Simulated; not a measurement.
# Pr2Cr2O8, r2SCAN: a self-consistent calculation at fixed positions

Program: an electronic-structure code (development build), plane waves with its own PAW datasets. The cell is a slab in vacuum. It was generated, and needn't be a real material.

## Input

Lengths are in Å, energies in eV and positions fractional. Keys for the starting density, mixing and convergence are left out.

```yaml
crystal:
  lattice:
    - [6.238999, 0.0, 0.0]
    - [-1.632245, 5.965055, 0.0]
    - [0.0, 0.0, 12.79644]
  atoms:
    - { symbol: Pr, position: [0.044494, 0.961165, 0.037834] }
    - { symbol: Pr, position: [0.85972, 0.112019, 0.342425] }
    - { symbol: Cr, position: [0.277855, 0.728651, 0.235201] }
    - { symbol: Cr, position: [0.660785, 0.358345, 0.135094] }
    - { symbol: O, position: [0.06204, 0.90983, 0.238918] }
    - { symbol: O, position: [0.387922, 0.228187, 0.068618] }
    - { symbol: O, position: [0.289455, 0.702856, 0.102596] }
    - { symbol: O, position: [0.781121, 0.600588, 0.075139] }
    - { symbol: O, position: [0.844459, 0.166482, 0.137265] }
    - { symbol: O, position: [0.163636, 0.478684, 0.299945] }
    - { symbol: O, position: [0.646841, 0.4011, 0.266468] }
    - { symbol: O, position: [0.536757, 0.848314, 0.290197] }
kpoints:
  mp_grid: { grid: [3, 3, 1], shift: [0.0, 0.0, 0.0] }
magnetization:
  spin_polarized: false
scf:
  occupations: { method: fermi_dirac }
  lower_state_search: standard
hamiltonian:
  pseudopotentials: { kind: paw }
  xc: r2scan
basis:
  ecutwfc: 500
```

## Result

- Free energy: -25212.6629 eV per cell, -2101.0552 eV per atom (its zero depends on the PAW datasets)
- Energy extrapolated to zero smearing: -25212.2039 eV per cell
- Valence electrons: 102
- k-points at the start of the run: 5
- Spin: not polarised

Electrons near each atom are the smooth valence density's integral over a sphere (radii in Å: Pr 1.40, Cr 1.40, O 0.95). The spheres may overlap, only waves up to 11 Å⁻¹ are summed, and the values aren't ionic charges.

| Atom | Electrons |
|---|---|
| Pr 1 | 10.30 |
| Pr 2 | 10.30 |
| Cr 3 | 15.08 |
| Cr 4 | 15.11 |
| O 5 | 5.59 |
| O 6 | 5.58 |
| O 7 | 5.61 |
| O 8 | 5.69 |
| O 9 | 5.63 |
| O 10 | 5.61 |
| O 11 | 5.61 |
| O 12 | 5.66 |

Long-wave Fourier components of the smooth valence density, as its integral over the cell times exp(-iG·r), in electrons:

| h k l | d, Å | Re | Im |
|---|---|---|---|
| 0 0 1 | 12.796 | 31.4 | -73.7 |
| 0 0 2 | 6.398 | -22.1 | -23.7 |
| 1 0 0 | 6.018 | 4.75 | 2.97 |
| 0 1 0 | 5.965 | 2.79 | 0.48 |
| 1 0 1 | 5.446 | 1.94 | -0.14 |
| 1 0 -1 | 5.446 | -1.27 | -0.02 |
| 0 1 1 | 5.407 | 1.24 | 0.48 |
| 0 1 -1 | 5.407 | -3.63 | -2.37 |
| 1 -1 0 | 4.938 | -9.82 | -4.64 |
| 1 -1 1 | 4.607 | 7.31 | -6.45 |
| 1 -1 -1 | 4.607 | 2.08 | -36.0 |
| 1 0 2 | 4.383 | 7.37 | 9.38 |
| 1 0 -2 | 4.383 | 2.73 | -1.48 |
| 0 1 2 | 4.363 | 2.66 | -0.55 |

This state isn't known to be the ground state.
